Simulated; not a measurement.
# SC4Ni, HSE06: a self-consistent calculation at fixed positions

Program: an electronic-structure code (development build), plane waves with its own PAW datasets. The cell is a known structure type with other elements put in, at an estimated volume. It was generated, and needn't be a real material.

## Input

Lengths are in Å, energies in eV and positions fractional. Keys for the starting density, mixing and convergence are left out.

```yaml
crystal:
  lattice:
    - [0.0, 3.42913454, 3.42913454]
    - [3.42913454, 0.0, 3.42913454]
    - [3.42913454, 3.42913454, 0.0]
  atoms:
    - { symbol: S, position: [0.0, 0.0, 0.0] }
    - { symbol: C, position: [0.88, 0.88, 0.88] }
    - { symbol: C, position: [0.88, 0.88, 0.36] }
    - { symbol: C, position: [0.36, 0.88, 0.88] }
    - { symbol: C, position: [0.88, 0.36, 0.88] }
    - { symbol: Ni, position: [0.75, 0.75, 0.75], spin: 2.0 }
kpoints:
  mp_grid: { grid: [2, 2, 2], shift: [0, 0, 0] }
magnetization:
  spin_polarized: true
scf:
  occupations: { method: gaussian, width: 0.0138 }
hamiltonian:
  pseudopotentials: { kind: paw }
  xc: hse06
basis:
  ecutwfc: 420
```

## Result

The hybrid ran on the mesh above. Its free energy and density were then corrected to a 5×5×5 mesh, by adding the change that a PBE run showed between the two meshes.

- Free energy: -7719.3769 eV per cell, -1286.5628 eV per atom (its zero depends on the PAW datasets)
- Valence electrons: 40
- k-points at the start of the run: 3
- Spin: collinear
- Total spin moment of the cell: about -0.1 μB

Electrons near each atom are the smooth valence density's integral over a sphere (radii in Å: S 1.32, C 1.06, Ni 1.38). The spheres may overlap, only waves up to 11 Å⁻¹ are summed, and the values aren't ionic charges. The spin moments are the program's own, from other spheres that don't overlap.

| Atom | Electrons | Spin moment, μB |
|---|---|---|
| S 1 | 9.53 | -0.02 |
| C 2 | 4.80 | -0.02 |
| C 3 | 4.80 | -0.02 |
| C 4 | 4.80 | -0.02 |
| C 5 | 4.80 | -0.02 |
| Ni 6 | 21.06 | -0.21 |

Long-wave Fourier components of the smooth valence density, as its integral over the cell times exp(-iG·r), in electrons:

| h k l | d, Å | Re | Im |
|---|---|---|---|
| 0 0 1 | 3.960 | 8.15 | 18.8 |
| 0 1 0 | 3.960 | 8.15 | 18.8 |
| 1 0 0 | 3.960 | 8.15 | 18.8 |
| 1 1 1 | 3.960 | 8.15 | -18.8 |
| 0 1 1 | 3.429 | -10.5 | 0.00 |
| 1 0 1 | 3.429 | -10.5 | 0.00 |
| 1 1 0 | 3.429 | -10.5 | 0.00 |
| 0 1 -1 | 2.425 | 13.7 | 0.00 |
| 1 0 -1 | 2.425 | 13.7 | 0.00 |
| 1 1 2 | 2.425 | 13.7 | 0.00 |
| 1 2 1 | 2.425 | 13.7 | 0.00 |
| 1 -1 0 | 2.425 | 13.7 | 0.00 |
| 2 1 1 | 2.425 | 13.7 | 0.00 |
| 0 1 2 | 2.068 | -0.73 | -8.70 |

This state isn't known to be the ground state.
